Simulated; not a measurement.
# YTlPd, PBE +U with spin-orbit coupling: a self-consistent calculation at fixed positions

Program: an electronic-structure code (development build), plane waves with its own PAW datasets. The cell is a known structure type with other elements put in, then strained and with its atoms displaced. It was generated, and needn't be a real material.

## Input

Lengths are in Å, energies in eV and positions fractional. Keys for the starting density, mixing and convergence are left out.

```yaml
crystal:
  lattice:
    - [-0.144354, 3.204629, 3.249091]
    - [3.305285, -0.083988, 3.188725]
    - [3.410465, 3.249443, -0.189168]
  atoms:
    - { symbol: "Y", position: [0.502029, 0.506454, 0.510959] }
    - { symbol: Tl, position: [0.977651, 0.010533, 0.988901] }
    - { symbol: Pd, position: [0.222592, 0.283792, 0.291312], spin: 1, spin_axis: [0.72341, 0.68925, -0.04013] }
kpoints:
  mp_grid: { grid: [5, 5, 5], shift: [0.0, 0.5, 0.5] }
magnetization:
  noncollinear: true
  spin_orbit: true
scf:
  occupations: { method: fermi_dirac }
hamiltonian:
  pseudopotentials: { kind: paw_fr }
  xc: pbe
  hubbard:
    projectors: all-electron-ortho-atomic
    sites: [{ species: Pd, l: d, u_eff: 3.35 }]
basis:
  ecutwfc: 420
```

## Result

- Free energy: -22304.8786 eV per cell, -7434.9595 eV per atom (its zero depends on the PAW datasets)
- Energy extrapolated to zero smearing: -22304.8325 eV per cell
- Valence electrons: 42
- k-points at the start of the run: 125
- Spin: spinor wavefunctions, with every site's spin moment under 0.01 μB

Electrons near each atom are the smooth valence density's integral over a sphere (radii in Å: Y 1.40, Tl 1.40, Pd 1.40). The spheres may overlap, only waves up to 11 Å⁻¹ are summed, and the values aren't ionic charges.

| Atom | Electrons |
|---|---|
| Y 1 | 8.85 |
| Tl 2 | 11.42 |
| Pd 3 | 17.49 |

Eigenvalues of the Hubbard occupation matrices (spin and orbital together):

- Pd 3 4d: 0.93 0.93 0.94 0.94 0.94 0.94 0.95 0.95 0.95 0.95

Long-wave Fourier components of the smooth valence density, as its integral over the cell times exp(-iG·r), in electrons:

| h k l | d, Å | Re | Im |
|---|---|---|---|
| 0 0 1 | 3.979 | -1.57 | -12.4 |
| 1 0 0 | 3.905 | 4.34 | -12.4 |
| 0 1 0 | 3.821 | -0.90 | -13.7 |
| 1 1 1 | 3.691 | 5.97 | 14.9 |
| 0 1 1 | 3.423 | 2.35 | 5.24 |
| 1 1 0 | 3.305 | 0.77 | 0.77 |
| 1 0 1 | 3.267 | 0.58 | 2.22 |
| 1 0 -1 | 2.471 | 18.2 | 4.69 |
| 1 -1 0 | 2.380 | 17.5 | 4.65 |
| 0 1 -1 | 2.371 | 18.1 | -0.13 |
| 1 1 2 | 2.347 | 16.3 | -4.54 |
| 1 2 1 | 2.294 | 16.2 | -4.60 |
| 2 1 1 | 2.279 | 16.9 | -0.28 |
| 1 -1 -1 | 2.092 | -3.82 | 6.54 |

This state isn't known to be the ground state.
